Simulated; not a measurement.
# VP, PBE +U: a self-consistent calculation at fixed positions

Program: an electronic-structure code (development build), plane waves with its own PAW datasets. The cell is a known structure type with other elements put in, at an estimated volume. It was generated, and needn't be a real material.

## Input

Lengths are in Å, energies in eV and positions fractional. Keys for the starting density, mixing and convergence are left out.

```yaml
crystal:
  lattice:
    - [0.0, 2.55874985, 2.55874985]
    - [2.55874985, 0.0, 2.55874985]
    - [2.55874985, 2.55874985, 0.0]
  atoms:
    - { symbol: V, position: [0.0, 0.0, 0.0], spin: 2.0 }
    - { symbol: P, position: [0.5, 0.5, 0.5] }
kpoints:
  mp_grid: { grid: [6, 6, 6], shift: [0.0, 0.0, 0.0] }
magnetization:
  spin_polarized: true
scf:
  occupations: { method: gaussian, width: 0.0226 }
hamiltonian:
  pseudopotentials: { kind: paw }
  xc: pbe
  hubbard:
    projectors: all-electron-ortho-atomic
    sites: [{ species: V, l: d, u_eff: 4.5 }]
basis:
  ecutwfc: 420
```

## Result

- Free energy: -3665.5286 eV per cell, -1832.7643 eV per atom (its zero depends on the PAW datasets)
- Energy extrapolated to zero smearing: -3665.5285 eV per cell
- Valence electrons: 18
- k-points at the start of the run: 112 (the crystal's symmetry wasn't imposed)
- Spin: collinear
- Total spin moment of the cell: about 2.0 μB

Electrons near each atom are the smooth valence density's integral over a sphere (radii in Å: V 1.40, P 1.39). The spheres may overlap, only waves up to 11 Å⁻¹ are summed, and the values aren't ionic charges. The spin moments are the program's own, from other spheres that don't overlap.

| Atom | Electrons | Spin moment, μB |
|---|---|---|
| V 1 | 11.98 | 2.05 |
| P 2 | 4.73 | -0.23 |

Eigenvalues of the Hubbard occupation matrices (spin up; spin down):

- V 1 3d: 0.11 0.47 0.47 0.98 0.98; 0.05 0.05 0.07 0.23 0.23

Long-wave Fourier components of the smooth valence density, as the integral over the cell of the density times exp(-iG·r), in electrons:

| h k l | d, Å | Re | Im |
|---|---|---|---|
| 0 1 0 | 2.955 | 6.41 | 0.00 |
| 1 0 0 | 2.955 | 6.41 | 0.00 |
| 1 1 1 | 2.955 | 6.41 | 0.00 |
| 0 0 1 | 2.955 | 6.49 | 0.00 |
| 0 1 1 | 2.559 | 8.49 | 0.00 |
| 1 0 1 | 2.559 | 8.49 | 0.00 |
| 1 1 0 | 2.559 | 8.49 | 0.00 |
| 0 1 -1 | 1.809 | 5.23 | 0.00 |
| 1 0 -1 | 1.809 | 5.23 | 0.00 |
| 1 1 2 | 1.809 | 5.23 | 0.00 |
| 1 2 1 | 1.809 | 5.03 | 0.00 |
| 1 -1 0 | 1.809 | 5.04 | 0.00 |
| 2 1 1 | 1.809 | 5.03 | 0.00 |
| 0 2 1 | 1.543 | 4.07 | 0.00 |

This state isn't known to be the ground state.
